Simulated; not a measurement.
# Os2Ti2, r2SCAN: a self-consistent calculation at fixed positions

Program: an electronic-structure code (development build), plane waves with its own PAW datasets. The cell is strained, with displaced atoms. It was generated, and needn't be a real material.

## Input

Lengths are in Å, energies in eV and positions fractional. Keys for the starting density, mixing and convergence are left out.

```yaml
crystal:
  lattice:
    - [3.023941, -0.104045, -3.13012]
    - [-0.056714, 3.045947, 0.047331]
    - [3.082442, -0.009383, 3.188621]
  atoms:
    - { symbol: Os, position: [0.992479, 0.001396, 0.031641] }
    - { symbol: Os, position: [0.499997, 0.004747, 0.471496] }
    - { symbol: Ti, position: [0.934859, 0.484386, 0.506526] }
    - { symbol: Ti, position: [0.482338, 0.513511, 0.97598] }
kpoints:
  mp_grid: { grid: [4, 6, 4], shift: [0.0, 0.0, 0.0] }
magnetization:
  spin_polarized: false
scf:
  occupations: { method: tetrahedron }
  lower_state_search: "off"
hamiltonian:
  pseudopotentials: { kind: paw }
  xc: r2scan
basis:
  ecutwfc: 500
```

## Result

- Free energy: -27806.3797 eV per cell, -6951.5949 eV per atom (its zero depends on the PAW datasets)
- Valence electrons: 56
- k-points at the start of the run: 52
- Spin: not polarised

Electrons near each atom are the smooth valence density's integral over a sphere (radii in Å: Os 1.40, Ti 1.40). The spheres may overlap, only waves up to 11 Å⁻¹ are summed, and the values aren't ionic charges.

| Atom | Electrons |
|---|---|
| Os 1 | 15.03 |
| Os 2 | 15.12 |
| Ti 3 | 11.47 |
| Ti 4 | 11.29 |

Long-wave Fourier components of the smooth valence density, as its integral over the cell times exp(-iG·r), in electrons:

| h k l | d, Å | Re | Im |
|---|---|---|---|
| 0 0 1 | 4.432 | -0.14 | -2.83 |
| 1 0 0 | 4.346 | -0.71 | 3.26 |
| 1 0 -1 | 3.158 | 4.34 | -2.42 |
| 1 0 1 | 3.051 | 4.27 | -4.40 |
| 0 1 0 | 3.043 | 3.81 | -0.47 |
| 1 -1 0 | 2.551 | 0.14 | -0.51 |
| 0 1 -1 | 2.515 | 0.15 | 5.23 |
| 0 1 1 | 2.502 | -0.07 | -2.60 |
| 1 1 0 | 2.438 | 0.74 | -2.28 |
| 1 -1 -1 | 2.226 | 22.5 | 2.75 |
| 0 0 2 | 2.216 | 21.8 | 0.95 |
| 1 -1 1 | 2.196 | 22.0 | 3.63 |
| 2 0 0 | 2.173 | 20.4 | 5.54 |
| 1 1 -1 | 2.158 | 20.9 | 2.23 |

This state isn't known to be the ground state.
